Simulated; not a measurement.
# Pd4Sn4, r2SCAN with spin-orbit coupling: a self-consistent calculation at fixed positions

Program: an electronic-structure code (development build), plane waves with its own PAW datasets. The cell is a known structure type with other elements put in, at an estimated volume. It was generated, and needn't be a real material.

## Input

Lengths are in Å, energies in eV and positions fractional. Keys for the starting density, mixing and convergence are left out.

```yaml
crystal:
  lattice:
    - [6.851992, 0.0, 0.0]
    - [0.0, 6.3298, 0.0]
    - [0.0, 0.0, 3.810798]
  atoms:
    - { symbol: Pd, position: [0.166, 0.005, 0.25], spin: 1, spin_axis: [0.0, 0.0, 1.0] }
    - { symbol: Pd, position: [0.834, 0.995, 0.75], spin: 1, spin_axis: [0.0, 0.0, 1.0] }
    - { symbol: Pd, position: [0.666, 0.495, 0.75], spin: 1, spin_axis: [0.0, 0.0, 1.0] }
    - { symbol: Pd, position: [0.334, 0.505, 0.25], spin: 1, spin_axis: [0.0, 0.0, 1.0] }
    - { symbol: Sn, position: [0.575, 0.19, 0.25] }
    - { symbol: Sn, position: [0.425, 0.81, 0.75] }
    - { symbol: Sn, position: [0.075, 0.31, 0.75] }
    - { symbol: Sn, position: [0.925, 0.69, 0.25] }
kpoints:
  mp_grid: { grid: [3, 3, 5], shift: [0.0, 0.5, 0.0] }
magnetization:
  noncollinear: true
  spin_orbit: true
scf:
  occupations: { method: fermi_dirac }
hamiltonian:
  pseudopotentials: { kind: paw_fr }
  xc: r2scan
basis:
  ecutwfc: 500
```

## Result

- Free energy: -52031.0406 eV per cell, -6503.8801 eV per atom (its zero depends on the PAW datasets)
- Energy extrapolated to zero smearing: -52031.0008 eV per cell
- Valence electrons: 128
- k-points at the start of the run: 12
- Spin: spinor wavefunctions, with every site's spin moment under 0.01 μB

Electrons near each atom are the smooth valence density's integral over a sphere (radii in Å: Pd 1.40, Sn 1.40). The spheres may overlap, only waves up to 11 Å⁻¹ are summed, and the values aren't ionic charges.

| Atom | Electrons |
|---|---|
| Pd 1 | 17.32 |
| Pd 2 | 17.32 |
| Pd 3 | 17.32 |
| Pd 4 | 17.32 |
| Sn 5 | 12.25 |
| Sn 6 | 12.25 |
| Sn 7 | 12.25 |
| Sn 8 | 12.25 |

Long-wave Fourier components of the smooth valence density, as its integral over the cell times exp(-iG·r), in electrons:

| h k l | d, Å | Re | Im |
|---|---|---|---|
| 1 1 0 | 4.649 | 15.8 | 0.00 |
| 1 -1 0 | 4.649 | 15.8 | 0.00 |
| 2 0 0 | 3.426 | -4.06 | 0.00 |
| 1 0 1 | 3.330 | -27.5 | 0.00 |
| 1 0 -1 | 3.330 | 27.5 | 0.00 |
| 0 2 0 | 3.165 | 23.8 | 0.00 |
| 2 1 0 | 3.013 | -25.8 | 0.00 |
| 2 -1 0 | 3.013 | 25.8 | 0.00 |
| 1 1 1 | 2.947 | 25.8 | 0.00 |
| 1 1 -1 | 2.947 | -25.8 | 0.00 |
| 1 -1 1 | 2.947 | -25.8 | 0.00 |
| 1 -1 -1 | 2.947 | 25.8 | 0.00 |
| 1 2 0 | 2.873 | 7.34 | 0.00 |
| 1 -2 0 | 2.873 | -7.34 | 0.00 |

This state isn't known to be the ground state.
